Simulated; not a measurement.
# Dy4H8, PBE: a self-consistent calculation at fixed positions

Program: an electronic-structure code (development build), plane waves with its own PAW datasets. The cell is a known structure type with other elements put in, then strained and with its atoms displaced. It was generated, and needn't be a real material.

## Input

Lengths are in Å, energies in eV and positions fractional. Keys for the starting density, mixing and convergence are left out.

```yaml
crystal:
  lattice:
    - [5.891035, -0.050887, 0.096877]
    - [-0.030541, 3.684293, 0.031297]
    - [0.109983, 0.059202, 7.028426]
  atoms:
    - { symbol: Dy, position: [0.275618, 0.256538, 0.89833] }
    - { symbol: Dy, position: [0.229987, 0.737387, 0.379662] }
    - { symbol: Dy, position: [0.739114, 0.262011, 0.594337] }
    - { symbol: Dy, position: [0.716062, 0.740453, 0.118204] }
    - { symbol: H, position: [0.649053, 0.228416, 0.955438] }
    - { symbol: H, position: [0.865311, 0.722612, 0.471895] }
    - { symbol: H, position: [0.128515, 0.235284, 0.518391] }
    - { symbol: H, position: [0.360929, 0.740872, 0.040622] }
    - { symbol: H, position: [0.975339, 0.257429, 0.152627] }
    - { symbol: H, position: [0.508458, 0.757578, 0.654175] }
    - { symbol: H, position: [0.492154, 0.233332, 0.351782] }
    - { symbol: H, position: [0.031112, 0.711935, 0.845342] }
kpoints:
  mp_grid: { grid: [3, 5, 3], shift: [0.0, 0.5, 0.5] }
magnetization:
  spin_polarized: false
scf:
  occupations: { method: fermi_dirac }
  lower_state_search: "off"
hamiltonian:
  pseudopotentials: { kind: paw }
  xc: pbe
basis:
  ecutwfc: 420
```

## Result

- Free energy: -42540.3650 eV per cell, -3545.0304 eV per atom (its zero depends on the PAW datasets)
- Energy extrapolated to zero smearing: -42538.8587 eV per cell
- Valence electrons: 88
- k-points at the start of the run: 23
- Spin: not polarised

Electrons near each atom are the smooth valence density's integral over a sphere (radii in Å: Dy 1.40, H 0.66). The spheres may overlap, only waves up to 11 Å⁻¹ are summed, and the values aren't ionic charges.

| Atom | Electrons |
|---|---|
| Dy 1 | 17.91 |
| Dy 2 | 17.92 |
| Dy 3 | 17.94 |
| Dy 4 | 17.91 |
| H 5 | 0.68 |
| H 6 | 0.70 |
| H 7 | 0.68 |
| H 8 | 0.71 |
| H 9 | 0.62 |
| H 10 | 0.63 |
| H 11 | 0.64 |
| H 12 | 0.62 |

Long-wave Fourier components of the smooth valence density, as the integral over the cell of the density times exp(-iG·r), in electrons:

| h k l | d, Å | Re | Im |
|---|---|---|---|
| 0 0 1 | 7.025 | -0.39 | -3.75 |
| 1 0 0 | 5.888 | -5.37 | -0.04 |
| 1 0 1 | 4.586 | -5.17 | -4.13 |
| 1 0 -1 | 4.442 | -5.48 | -1.57 |
| 0 1 0 | 3.683 | -3.83 | 0.02 |
| 0 0 2 | 3.512 | 13.5 | 0.64 |
| 0 1 1 | 3.286 | 32.4 | 0.80 |
| 0 1 -1 | 3.239 | -31.2 | 0.20 |
| 1 -1 0 | 3.147 | -0.80 | -1.97 |
| 1 1 0 | 3.099 | 0.31 | 1.55 |
| 1 0 2 | 3.060 | 47.9 | 4.72 |
| 1 0 -2 | 2.974 | -48.8 | -1.68 |
| 2 0 0 | 2.944 | -45.4 | -6.14 |
| 1 -1 1 | 2.875 | 38.2 | 2.92 |

This state isn't known to be the ground state. Spin polarisation was switched off, and a magnetic state may lie much lower.
